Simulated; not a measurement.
# As2Sn4F, RPBE: a self-consistent calculation at fixed positions

Program: an electronic-structure code (development build), plane waves with its own PAW datasets. The cell is a crystal's, with a point defect. It was generated, and needn't be a real material.

## Input

Lengths are in Å, energies in eV and positions fractional. Keys for the starting density, mixing and convergence are left out.

```yaml
crystal:
  lattice:
    - [0.786911, -3.88279, -0.067309]
    - [0.000814, 1.938346, -3.348519]
    - [11.913724, -0.373212, -0.22242]
  atoms:
    - { symbol: As, position: [0.999365, 0.981882, 0.999395] }
    - { symbol: Sn, position: [0.682464, 0.846031, 0.428284] }
    - { symbol: Sn, position: [0.243699, 0.126719, 0.574821] }
    - { symbol: Sn, position: [0.46095, 0.737437, 0.853051] }
    - { symbol: Sn, position: [0.613816, 0.319828, 0.141845] }
    - { symbol: F, position: [0.132054, 0.578986, 0.268252] }
    - { symbol: As, position: [0.852277, 0.397634, 0.703847] }
kpoints:
  mp_grid: { grid: [5, 5, 2], shift: [0.5, 0.0, 0.5] }
magnetization:
  spin_polarized: false
scf:
  occupations: { method: fermi_dirac }
  lower_state_search: "off"
hamiltonian:
  pseudopotentials: { kind: paw }
  xc: rpbe
basis:
  ecutwfc: 420
```

## Result

- Free energy: -34663.7198 eV per cell, -4951.9600 eV per atom (its zero depends on the PAW datasets)
- Energy extrapolated to zero smearing: -34663.6760 eV per cell
- Valence electrons: 93
- k-points at the start of the run: 25
- Spin: not polarised

Electrons near each atom are the smooth valence density's integral over a sphere (radii in Å: As 1.40, Sn 1.40, F 0.96). The spheres may overlap, only waves up to 11 Å⁻¹ are summed, and the values aren't ionic charges.

| Atom | Electrons |
|---|---|
| As 1 | 14.16 |
| Sn 2 | 12.17 |
| Sn 3 | 12.45 |
| Sn 4 | 12.22 |
| Sn 5 | 12.07 |
| F 6 | 6.62 |
| As 7 | 14.20 |

Long-wave Fourier components of the smooth valence density, as its integral over the cell times exp(-iG·r), in electrons:

| h k l | d, Å | Re | Im |
|---|---|---|---|
| 0 0 1 | 11.507 | 2.09 | 7.61 |
| 0 0 2 | 5.754 | 4.34 | -6.09 |
| 0 0 3 | 3.836 | 1.01 | -2.30 |
| 1 0 1 | 3.482 | 3.48 | 3.64 |
| 0 1 0 | 3.374 | 3.84 | -0.72 |
| 1 0 0 | 3.363 | 2.55 | 7.23 |
| 0 1 1 | 3.356 | 2.62 | 1.98 |
| 1 -1 0 | 3.333 | 2.17 | -0.47 |
| 1 -1 1 | 3.321 | -0.86 | -4.80 |
| 1 0 2 | 3.304 | 3.21 | -11.2 |
| 0 1 -1 | 3.131 | -0.69 | 2.26 |
| 1 -1 -1 | 3.094 | 4.56 | 0.57 |
| 0 1 2 | 3.089 | -0.34 | 9.00 |
| 1 -1 2 | 3.065 | 2.98 | 3.54 |

This state isn't known to be the ground state.
